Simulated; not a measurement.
# Cu4Cl4O2, r2SCAN: a self-consistent calculation at fixed positions

Program: an electronic-structure code (development build), plane waves with its own PAW datasets. The cell matches entry 1548340 of the Crystallography Open Database, at 0.990 times its volume per atom.

## Input

Lengths are in Å, energies in eV and positions fractional. Keys for the starting density, mixing and convergence are left out.

```yaml
crystal:
  lattice:
    - [0.0, 4.78338012, 4.82817961]
    - [3.71138152, 0.0, 4.82817961]
    - [3.71138152, 4.78338012, 0.0]
  atoms:
    - { symbol: Cu, position: [0.5, 0.5, 0.5] }
    - { symbol: Cu, position: [0.5, 0.5, 0.0] }
    - { symbol: Cu, position: [0.0, 0.5, 0.5] }
    - { symbol: Cu, position: [0.5, 0.0, 0.5] }
    - { symbol: Cl, position: [0.32412, 0.32412, 0.92588] }
    - { symbol: Cl, position: [0.92588, 0.92588, 0.32412] }
    - { symbol: Cl, position: [0.67588, 0.67588, 0.07412] }
    - { symbol: Cl, position: [0.07412, 0.07412, 0.67588] }
    - { symbol: O, position: [0.625, 0.625, 0.625] }
    - { symbol: O, position: [0.375, 0.375, 0.375] }
kpoints:
  mp_grid: { grid: [4, 4, 4], shift: [0.5, 0.0, 0.5] }
magnetization:
  spin_polarized: false
scf:
  occupations: { method: gaussian, width: 0.0983 }
  lower_state_search: "off"
hamiltonian:
  pseudopotentials: { kind: paw }
  xc: r2scan
basis:
  ecutwfc: 500
```

## Result

- Free energy: -31997.7465 eV per cell, -3199.7746 eV per atom (its zero depends on the PAW datasets)
- Energy extrapolated to zero smearing: -31997.7302 eV per cell
- Valence electrons: 116
- k-points at the start of the run: 15
- Spin: not polarised

Electrons near each atom are the smooth valence density's integral over a sphere (radii in Å: Cu 1.40, Cl 1.28, O 0.95). The spheres may overlap, only waves up to 11 Å⁻¹ are summed, and the values aren't ionic charges.

| Atom | Electrons |
|---|---|
| Cu 1 | 18.83 |
| Cu 2 | 18.83 |
| Cu 3 | 18.83 |
| Cu 4 | 18.83 |
| Cl 5 | 6.25 |
| Cl 6 | 6.25 |
| Cl 7 | 6.25 |
| Cl 8 | 6.25 |
| O 9 | 5.70 |
| O 10 | 5.70 |

Long-wave Fourier components of the smooth valence density, as the integral over the cell of the density times exp(-iG·r), in electrons:

| h k l | d, Å | Re | Im |
|---|---|---|---|
| 0 0 1 | 5.013 | -36.6 | 0.00 |
| 0 1 0 | 5.013 | -36.6 | 0.00 |
| 1 0 0 | 5.013 | -36.6 | 0.00 |
| 1 1 1 | 5.013 | 36.6 | 0.00 |
| 0 1 -1 | 3.398 | -3.63 | 0.00 |
| 2 1 1 | 3.398 | 3.63 | 0.00 |
| 1 0 -1 | 2.942 | -2.15 | 0.00 |
| 1 2 1 | 2.942 | 2.15 | 0.00 |
| 1 1 2 | 2.932 | -22.2 | 0.00 |
| 1 -1 0 | 2.932 | 22.2 | 0.00 |
| 1 1 -1 | 2.822 | 14.8 | 0.00 |
| 1 2 0 | 2.822 | -14.8 | 0.00 |
| 2 1 0 | 2.822 | -14.8 | 0.00 |
| 2 2 1 | 2.822 | -14.8 | 0.00 |

This state isn't known to be the ground state.
